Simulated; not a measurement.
# C4O4, a composed functional: a self-consistent calculation at fixed positions

Program: an electronic-structure code (development build), plane waves with its own PAW datasets. The cell is strained, with displaced atoms. It was generated, and needn't be a real material.

## Input

Lengths are in Å, energies in eV and positions fractional. Keys for the starting density, mixing and convergence are left out.

```yaml
crystal:
  lattice:
    - [5.76152204, 0.00978303, 0.02395957]
    - [0.00978303, 5.84587011, 0.0049608]
    - [0.02395957, 0.0049608, 5.79240738]
  atoms:
    - { symbol: C, position: [0.93697796, 0.96903594, 0.95635015] }
    - { symbol: C, position: [0.53354146, 0.04750395, 0.45305221] }
    - { symbol: C, position: [0.46221146, 0.53847448, 0.03907683] }
    - { symbol: C, position: [0.03261662, 0.47330722, 0.54720014] }
    - { symbol: O, position: [0.07798288, 0.06560789, 0.05398462] }
    - { symbol: O, position: [0.43155199, 0.92801036, 0.57716991] }
    - { symbol: O, position: [0.56102756, 0.44770651, 0.93617928] }
    - { symbol: O, position: [0.93220227, 0.55756401, 0.4339751] }
kpoints:
  mp_grid: { grid: [2, 2, 2], shift: [0, 0, 0] }
magnetization:
  spin_polarized: false
scf:
  occupations: { method: gaussian, width: 0.0267 }
hamiltonian:
  pseudopotentials: { kind: paw }
  xc:
    exchange: pbe
    correlation: pbe
    exx: { coeff: 0.347, omega: 0.18 }
basis:
  ecutwfc: 420
```

## Result

The hybrid ran on the mesh above. Its free energy and density were then corrected to a 3×3×3 mesh, by adding the change that a PBE run showed between the two meshes.

- Free energy: -3262.0385 eV per cell, -407.7548 eV per atom (its zero depends on the PAW datasets)
- Valence electrons: 40
- k-points at the start of the run: 8
- Spin: not polarised

Electrons near each atom are the smooth valence density's integral over a sphere (radii in Å: C 1.06, O 0.95). The spheres may overlap, only waves up to 11 Å⁻¹ are summed, and the values aren't ionic charges.

| Atom | Electrons |
|---|---|
| C 1 | 4.64 |
| C 2 | 4.56 |
| C 3 | 5.69 |
| C 4 | 5.51 |
| O 5 | 6.00 |
| O 6 | 5.97 |
| O 7 | 6.36 |
| O 8 | 6.29 |

Long-wave Fourier components of the smooth valence density, as its integral over the cell times exp(-iG·r), in electrons:

| h k l | d, Å | Re | Im |
|---|---|---|---|
| 0 1 0 | 5.846 | -0.52 | 0.29 |
| 0 0 1 | 5.792 | 0.46 | 0.76 |
| 1 0 0 | 5.761 | -0.44 | -0.12 |
| 0 1 1 | 4.118 | -0.02 | -3.98 |
| 0 1 -1 | 4.111 | 0.78 | -4.87 |
| 1 1 0 | 4.110 | -0.20 | -5.32 |
| 1 0 1 | 4.102 | -0.36 | -4.32 |
| 1 -1 0 | 4.097 | 0.05 | -4.24 |
| 1 0 -1 | 4.068 | -0.69 | 3.98 |
| 1 1 1 | 3.363 | 22.8 | 0.81 |
| 1 -1 1 | 3.352 | 22.9 | -0.05 |
| 1 1 -1 | 3.341 | 21.9 | -1.11 |
| 1 -1 -1 | 3.337 | 23.9 | 1.51 |
| 0 2 0 | 2.923 | 19.6 | -0.66 |

This state isn't known to be the ground state.
